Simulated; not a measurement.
# S4Ho4, r2SCAN: a self-consistent calculation at fixed positions

Program: an electronic-structure code (development build), plane waves with its own PAW datasets. The cell is strained, with displaced atoms. It was generated, and needn't be a real material.

## Input

Lengths are in Å, energies in eV and positions fractional. Keys for the starting density, mixing and convergence are left out.

```yaml
crystal:
  lattice:
    - [-2.708868, 2.726868, 5.433368]
    - [2.754936, -2.704633, 5.445284]
    - [2.744694, 2.728543, 0.017076]
  atoms:
    - { symbol: S, position: [0.256982, 0.253562, 0.981789] }
    - { symbol: S, position: [0.263322, 0.726113, 0.523685] }
    - { symbol: S, position: [0.752232, 0.252651, 0.508185] }
    - { symbol: S, position: [0.727969, 0.749368, 0.00716] }
    - { symbol: Ho, position: [0.998775, 0.005817, 0.996612] }
    - { symbol: Ho, position: [0.947075, 0.533656, 0.530363] }
    - { symbol: Ho, position: [0.49284, 0.022348, 0.509675] }
    - { symbol: Ho, position: [0.509064, 0.515016, 0.002779] }
kpoints:
  mp_grid: { grid: [3, 3, 5], shift: [0.0, 0.5, 0.0] }
magnetization:
  spin_polarized: false
scf:
  occupations: { method: fermi_dirac, width: 0.0185 }
  lower_state_search: standard
hamiltonian:
  pseudopotentials: { kind: paw }
  xc: r2scan
basis:
  ecutwfc: 500
```

## Result

- Free energy: -48952.6863 eV per cell, -6119.0858 eV per atom (its zero depends on the PAW datasets)
- Energy extrapolated to zero smearing: -48952.6223 eV per cell
- Valence electrons: 108
- k-points at the start of the run: 23
- Spin: not polarised

Electrons near each atom are the smooth valence density's integral over a sphere (radii in Å: S 1.32, Ho 1.40). The spheres may overlap, only waves up to 11 Å⁻¹ are summed, and the values aren't ionic charges.

| Atom | Electrons |
|---|---|
| S 1 | 5.54 |
| S 2 | 5.55 |
| S 3 | 5.62 |
| S 4 | 5.71 |
| Ho 5 | 19.01 |
| Ho 6 | 19.12 |
| Ho 7 | 19.08 |
| Ho 8 | 19.18 |

Long-wave Fourier components of the smooth valence density, as the integral over the cell of the density times exp(-iG·r), in electrons:

| h k l | d, Å | Re | Im |
|---|---|---|---|
| 0 1 0 | 6.296 | -0.70 | 2.32 |
| 1 0 0 | 6.278 | -2.26 | 6.40 |
| 1 1 0 | 5.439 | 0.04 | -3.88 |
| 0 0 1 | 3.870 | 0.34 | 5.06 |
| 1 -1 0 | 3.852 | 2.59 | -8.49 |
| 0 1 1 | 3.312 | -0.16 | -1.40 |
| 1 0 1 | 3.295 | 0.61 | -0.87 |
| 1 0 -1 | 3.294 | 0.69 | -5.35 |
| 1 2 0 | 3.285 | 0.64 | 4.63 |
| 0 1 -1 | 3.283 | 0.28 | 1.27 |
| 2 1 0 | 3.277 | 3.05 | -4.27 |
| 1 1 1 | 3.167 | 44.2 | -5.63 |
| 0 2 0 | 3.148 | 42.5 | -14.0 |
| 1 1 -1 | 3.140 | 43.8 | 0.52 |

This state isn't known to be the ground state. Spin polarisation was switched off, and a magnetic state may lie much lower.
